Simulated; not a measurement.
# NbGa3, LDA with spin-orbit coupling: a self-consistent calculation at fixed positions

Program: an electronic-structure code (development build), plane waves with its own PAW datasets. The cell is a known structure type with other elements put in, at an estimated volume. It was generated, and needn't be a real material.

## Input

Lengths are in Å, energies in eV and positions fractional. Keys for the starting density, mixing and convergence are left out.

```yaml
crystal:
  lattice:
    - [5.09195323, 0.0, 0.0]
    - [0.0, 5.09195323, 0.0]
    - [0.0, 0.0, 5.09195323]
  atoms:
    - { symbol: Nb, position: [0.0, 0.0, 0.0], spin: 1, spin_axis: [-0.81719, 0.14201, -0.5586] }
    - { symbol: Ga, position: [0.5, 0.0, 0.5] }
    - { symbol: Ga, position: [0.0, 0.5, 0.5] }
    - { symbol: Ga, position: [0.5, 0.5, 0.0] }
kpoints:
  mp_grid: { grid: [4, 4, 4], shift: [0.0, 0.0, 0.0] }
magnetization:
  noncollinear: true
  spin_orbit: true
scf:
  occupations: { method: fermi_dirac }
hamiltonian:
  pseudopotentials: { kind: paw_fr }
  xc: lda
basis:
  ecutwfc: 420
```

## Result

- Free energy: -15558.0660 eV per cell, -3889.5165 eV per atom (its zero depends on the PAW datasets)
- Energy extrapolated to zero smearing: -15557.9686 eV per cell
- Valence electrons: 52
- k-points at the start of the run: 36
- Spin: spinor wavefunctions
- Total spin moment of the cell: about (-1.6, 0.3, -1.1) μB

Electrons near each atom are the smooth valence density's integral over a sphere (radii in Å: Nb 1.40, Ga 1.40). The spheres may overlap, only waves up to 11 Å⁻¹ are summed, and the values aren't ionic charges. The spin moments are the program's own, under a smooth weight round each atom that overlaps its neighbours', so an atom can show some of a neighbour's spin and they needn't add up to the total.

| Atom | Electrons | Spin moment (x, y, z), μB |
|---|---|---|
| Nb 1 | 10.78 | -0.99, 0.17, -0.68 |
| Ga 2 | 11.50 | 0.01, 0.00, 0.01 |
| Ga 3 | 11.50 | 0.01, 0.00, 0.01 |
| Ga 4 | 11.50 | 0.01, 0.00, 0.01 |

Long-wave Fourier components of the smooth valence density, as the integral over the cell of the density times exp(-iG·r), in electrons:

| h k l | d, Å | Re | Im |
|---|---|---|---|
| 0 0 1 | 5.092 | -1.16 | 0.00 |
| 0 1 0 | 5.092 | -1.16 | 0.00 |
| 1 0 0 | 5.092 | -1.16 | 0.00 |
| 0 1 1 | 3.601 | -1.97 | 0.00 |
| 0 1 -1 | 3.601 | -1.97 | 0.00 |
| 1 0 1 | 3.601 | -1.97 | 0.00 |
| 1 0 -1 | 3.601 | -1.97 | 0.00 |
| 1 1 0 | 3.601 | -1.97 | 0.00 |
| 1 -1 0 | 3.601 | -1.97 | 0.00 |
| 1 1 1 | 2.940 | 33.3 | 0.00 |
| 1 1 -1 | 2.940 | 33.3 | 0.00 |
| 1 -1 1 | 2.940 | 33.3 | 0.00 |
| 1 -1 -1 | 2.940 | 33.3 | 0.00 |
| 0 0 2 | 2.546 | 30.1 | 0.00 |

This state isn't known to be the ground state.
